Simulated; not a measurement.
# CsF6Bi, r2SCAN: a self-consistent calculation at fixed positions

Program: an electronic-structure code (development build), plane waves with its own PAW datasets. The cell matches entry 1527499 of the Crystallography Open Database, at 1.030 times its volume per atom.

## Input

Lengths are in Å, energies in eV and positions fractional. Keys for the starting density, mixing and convergence are left out.

```yaml
crystal:
  lattice:
    - [4.004386, 2.311929, 2.785396]
    - [-4.004386, 2.311929, 2.785396]
    - [0.0, -4.623869, 2.785396]
  atoms:
    - { symbol: Cs, position: [0.5, 0.5, 0.5] }
    - { symbol: F, position: [0.716, 0.789, 0.103] }
    - { symbol: F, position: [0.103, 0.716, 0.789] }
    - { symbol: F, position: [0.789, 0.103, 0.716] }
    - { symbol: F, position: [0.284, 0.211, 0.897] }
    - { symbol: F, position: [0.897, 0.284, 0.211] }
    - { symbol: F, position: [0.211, 0.897, 0.284] }
    - { symbol: Bi, position: [0.0, 0.0, 0.0] }
kpoints:
  mp_grid: { grid: [4, 4, 4], shift: [0.5, 0.5, 0.5] }
magnetization:
  spin_polarized: false
scf:
  occupations: { method: fermi_dirac }
  lower_state_search: "off"
hamiltonian:
  pseudopotentials: { kind: paw }
  xc: r2scan
basis:
  ecutwfc: 500
```

## Result

- Free energy: -22957.2301 eV per cell, -2869.6538 eV per atom (its zero depends on the PAW datasets)
- Energy extrapolated to zero smearing: -22957.2301 eV per cell
- Valence electrons: 66
- k-points at the start of the run: 12
- Spin: not polarised

Electrons near each atom are the smooth valence density's integral over a sphere (radii in Å: Cs 1.40, F 0.96, Bi 1.40). The spheres may overlap, only waves up to 11 Å⁻¹ are summed, and the values aren't ionic charges.

| Atom | Electrons |
|---|---|
| Cs 1 | 6.68 |
| F 2 | 6.73 |
| F 3 | 6.73 |
| F 4 | 6.73 |
| F 5 | 6.73 |
| F 6 | 6.73 |
| F 7 | 6.73 |
| Bi 8 | 13.44 |

Long-wave Fourier components of the smooth valence density, as its integral over the cell times exp(-iG·r), in electrons:

| h k l | d, Å | Re | Im |
|---|---|---|---|
| 0 0 1 | 5.337 | 16.2 | 0.00 |
| 0 1 0 | 5.337 | 16.2 | 0.00 |
| 1 0 0 | 5.337 | 16.2 | 0.00 |
| 0 1 -1 | 4.004 | 11.3 | 0.00 |
| 1 0 -1 | 4.004 | 11.3 | 0.00 |
| 1 -1 0 | 4.004 | 11.3 | 0.00 |
| 0 1 1 | 3.579 | 15.4 | 0.00 |
| 1 0 1 | 3.579 | 15.4 | 0.00 |
| 1 1 0 | 3.579 | 15.4 | 0.00 |
| 1 1 -1 | 3.203 | 11.7 | 0.00 |
| 1 -1 1 | 3.203 | 11.7 | 0.00 |
| 1 -1 -1 | 3.203 | 11.7 | 0.00 |
| 1 1 1 | 2.785 | -19.9 | 0.00 |
| 0 0 2 | 2.668 | -6.44 | 0.00 |

This state isn't known to be the ground state.
